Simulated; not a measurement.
# In6Li2, a composed functional: a self-consistent calculation at fixed positions

Program: an electronic-structure code (development build), plane waves with its own PAW datasets. The cell is a known structure type with other elements put in, at an estimated volume. It was generated, and needn't be a real material.

## Input

Lengths are in Å, energies in eV and positions fractional. Keys for the starting density, mixing and convergence are left out.

```yaml
crystal:
  lattice:
    - [3.512899, 5.174393, 0.0]
    - [3.512899, -5.174393, 0.0]
    - [0.0, 0.0, -4.69469]
  atoms:
    - { symbol: In, position: [0.3079, 0.1179, 0.75] }
    - { symbol: In, position: [0.6921, 0.8821, 0.25] }
    - { symbol: In, position: [0.1179, 0.3079, 0.25] }
    - { symbol: In, position: [0.8821, 0.6921, 0.75] }
    - { symbol: Li, position: [0.3679, 0.6321, 0.75] }
    - { symbol: Li, position: [0.6321, 0.3679, 0.25] }
    - { symbol: In, position: [0.8249, 0.1751, 0.75] }
    - { symbol: In, position: [0.1751, 0.8249, 0.25] }
kpoints:
  mp_grid: { grid: [2, 2, 3], shift: [0, 0, 0] }
magnetization:
  spin_polarized: false
scf:
  occupations: { method: fermi_dirac }
hamiltonian:
  pseudopotentials: { kind: paw }
  xc:
    exchange: pbe
    correlation: pbe
    exx: { coeff: 0.446, omega: 0.157 }
basis:
  ecutwfc: 420
```

## Result

The hybrid ran on the mesh above. Its free energy and density were then corrected to a 3×3×4 mesh, by adding the change that a PBE run showed between the two meshes.

- Free energy: -34039.0994 eV per cell, -4254.8874 eV per atom (its zero depends on the PAW datasets)
- Valence electrons: 84
- k-points at the start of the run: 6
- Spin: not polarised

Electrons near each atom are the smooth valence density's integral over a sphere (radii in Å: In 1.40, Li 1.40). The spheres may overlap, only waves up to 11 Å⁻¹ are summed, and the values aren't ionic charges.

| Atom | Electrons |
|---|---|
| In 1 | 11.52 |
| In 2 | 11.52 |
| In 3 | 11.52 |
| In 4 | 11.52 |
| Li 5 | 2.54 |
| Li 6 | 2.54 |
| In 7 | 11.55 |
| In 8 | 11.55 |

Long-wave Fourier components of the smooth valence density, as its integral over the cell times exp(-iG·r), in electrons:

| h k l | d, Å | Re | Im |
|---|---|---|---|
| 0 1 0 | 5.813 | 15.0 | 0.00 |
| 1 0 0 | 5.813 | 15.0 | 0.00 |
| 1 -1 0 | 5.174 | 2.69 | 0.00 |
| 0 1 1 | 3.652 | 8.17 | 0.00 |
| 0 1 -1 | 3.652 | -8.17 | 0.00 |
| 1 0 1 | 3.652 | -8.17 | 0.00 |
| 1 0 -1 | 3.652 | 8.17 | 0.00 |
| 1 1 0 | 3.513 | -9.58 | 0.00 |
| 1 -1 1 | 3.477 | 14.0 | 0.00 |
| 1 -1 -1 | 3.477 | -14.0 | 0.00 |
| 1 -2 0 | 3.096 | -14.0 | 0.00 |
| 2 -1 0 | 3.096 | -14.0 | 0.00 |
| 0 2 0 | 2.906 | -18.7 | 0.00 |
| 2 0 0 | 2.906 | -18.7 | 0.00 |

This state isn't known to be the ground state.
